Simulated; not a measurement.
# S4GeZnCu2, a composed functional: a self-consistent calculation at fixed positions

Program: an electronic-structure code (development build), plane waves with its own PAW datasets. The cell is a known structure type with other elements put in, at an estimated volume. It was generated, and needn't be a real material.

## Input

Lengths are in Å, energies in eV and positions fractional. Keys for the starting density, mixing and convergence are left out.

```yaml
crystal:
  lattice:
    - [0.0, 5.30295469, 0.0]
    - [5.30295469, 0.0, 0.0]
    - [2.65147734, 2.65147734, -5.09406677]
  atoms:
    - { symbol: S, position: [0.4, 0.4, 0.7358] }
    - { symbol: S, position: [0.6, 0.1358, 0.2642] }
    - { symbol: S, position: [0.8642, 0.8642, 0.7358] }
    - { symbol: S, position: [0.1358, 0.6, 0.2642] }
    - { symbol: Ge, position: [0.5, 0.5, 0.0] }
    - { symbol: Zn, position: [0.0, 0.0, 0.0] }
    - { symbol: Cu, position: [0.75, 0.25, 0.5] }
    - { symbol: Cu, position: [0.25, 0.75, 0.5] }
kpoints:
  mp_grid: { grid: [4, 4, 4], shift: [0.0, 0.0, 0.5] }
magnetization:
  spin_polarized: false
scf:
  occupations: { method: fermi_dirac, width: 0.0559 }
  lower_state_search: "off"
hamiltonian:
  pseudopotentials: { kind: paw }
  xc:
    exchange: { pbe: { weight: 1.0, kappa: 1.211, mu: 0.1536 } }
    correlation: pbe
basis:
  ecutwfc: 420
```

## Result

- Free energy: -24316.9305 eV per cell, -3039.6163 eV per atom (its zero depends on the PAW datasets)
- Energy extrapolated to zero smearing: -24316.9305 eV per cell
- Valence electrons: 88
- k-points at the start of the run: 11
- Spin: not polarised

Electrons near each atom are the smooth valence density's integral over a sphere (radii in Å: S 1.32, Ge 1.40, Zn 1.40, Cu 1.40). The spheres may overlap, only waves up to 11 Å⁻¹ are summed, and the values aren't ionic charges.

| Atom | Electrons |
|---|---|
| S 1 | 5.55 |
| S 2 | 5.55 |
| S 3 | 5.55 |
| S 4 | 5.55 |
| Ge 5 | 13.55 |
| Zn 6 | 11.30 |
| Cu 7 | 19.08 |
| Cu 8 | 19.08 |

Long-wave Fourier components of the smooth valence density, as its integral over the cell times exp(-iG·r), in electrons:

| h k l | d, Å | Re | Im |
|---|---|---|---|
| 0 0 1 | 5.094 | -13.6 | 0.00 |
| 0 1 0 | 4.704 | -2.82 | 0.00 |
| 0 1 1 | 4.704 | -2.82 | 0.00 |
| 1 0 0 | 4.704 | -2.82 | 0.00 |
| 1 0 1 | 4.704 | -2.82 | 0.00 |
| 1 1 1 | 3.750 | -11.7 | 0.00 |
| 1 -1 0 | 3.750 | -11.7 | 0.00 |
| 1 1 0 | 3.020 | 47.2 | 10.4 |
| 1 1 2 | 3.020 | 47.2 | -10.4 |
| 1 -1 1 | 3.020 | 47.2 | 10.4 |
| 1 -1 -1 | 3.020 | 47.2 | -10.4 |
| 0 1 2 | 2.860 | -0.22 | 0.00 |
| 0 1 -1 | 2.860 | -0.22 | 0.00 |
| 1 0 2 | 2.860 | -0.22 | 0.00 |

This state isn't known to be the ground state.
